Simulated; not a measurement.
# Al2P2O8, PBEsol: a self-consistent calculation at fixed positions

Program: an electronic-structure code (development build), plane waves with its own PAW datasets. The cell matches entry 1544551 of the Crystallography Open Database, at 1.018 times its volume per atom.

## Input

Lengths are in Å, energies in eV and positions fractional. Keys for the starting density, mixing and convergence are left out.

```yaml
crystal:
  lattice:
    - [2.53368415, 3.66774237, 0.0]
    - [2.53368415, -3.66774237, 0.0]
    - [0.0, 0.0, -5.78433578]
  atoms:
    - { symbol: Al, position: [0.0, 0.0, 0.0] }
    - { symbol: Al, position: [0.0, 0.0, 0.5] }
    - { symbol: P, position: [0.3504, 0.6496, 0.75] }
    - { symbol: P, position: [0.6496, 0.3504, 0.25] }
    - { symbol: O, position: [0.2284, 0.2696, 0.75] }
    - { symbol: O, position: [0.7716, 0.7304, 0.25] }
    - { symbol: O, position: [0.2696, 0.2284, 0.25] }
    - { symbol: O, position: [0.7304, 0.7716, 0.75] }
    - { symbol: O, position: [0.7519, 0.2481, 0.031] }
    - { symbol: O, position: [0.2481, 0.7519, 0.531] }
    - { symbol: O, position: [0.2481, 0.7519, 0.969] }
    - { symbol: O, position: [0.7519, 0.2481, 0.469] }
kpoints:
  mp_grid: { grid: [4, 4, 3], shift: [0.5, 0.5, 0.5] }
magnetization:
  spin_polarized: false
scf:
  occupations: { method: gaussian, width: 0.0298 }
  lower_state_search: "off"
hamiltonian:
  pseudopotentials: { kind: paw }
  xc: pbesol
basis:
  ecutwfc: 420
```

## Result

- Free energy: -7026.7148 eV per cell, -585.5596 eV per atom (its zero depends on the PAW datasets)
- Energy extrapolated to zero smearing: -7026.7148 eV per cell
- Valence electrons: 64
- k-points at the start of the run: 12
- Spin: not polarised

Electrons near each atom are the smooth valence density's integral over a sphere (radii in Å: Al 1.40, P 1.39, O 0.95). The spheres may overlap, only waves up to 11 Å⁻¹ are summed, and the values aren't ionic charges.

| Atom | Electrons |
|---|---|
| Al 1 | 3.94 |
| Al 2 | 3.94 |
| P 3 | 10.08 |
| P 4 | 10.08 |
| O 5 | 5.97 |
| O 6 | 5.97 |
| O 7 | 5.97 |
| O 8 | 5.97 |
| O 9 | 6.03 |
| O 10 | 6.03 |
| O 11 | 6.03 |
| O 12 | 6.03 |

Long-wave Fourier components of the smooth valence density, as its integral over the cell times exp(-iG·r), in electrons:

| h k l | d, Å | Re | Im |
|---|---|---|---|
| 0 1 0 | 4.169 | -0.45 | 0.00 |
| 1 0 0 | 4.169 | -0.45 | 0.00 |
| 1 -1 0 | 3.668 | -0.67 | 0.00 |
| 0 1 1 | 3.382 | -6.79 | 0.00 |
| 0 1 -1 | 3.382 | 6.79 | 0.00 |
| 1 0 1 | 3.382 | 6.79 | 0.00 |
| 1 0 -1 | 3.382 | -6.79 | 0.00 |
| 1 -1 1 | 3.098 | -7.61 | 0.00 |
| 1 -1 -1 | 3.098 | 7.61 | 0.00 |
| 0 0 2 | 2.892 | -3.36 | 0.00 |
| 1 1 0 | 2.534 | 2.26 | 0.00 |
| 0 1 2 | 2.376 | 1.22 | 0.00 |
| 0 1 -2 | 2.376 | 1.22 | 0.00 |
| 1 0 2 | 2.376 | 1.22 | 0.00 |

This state isn't known to be the ground state.
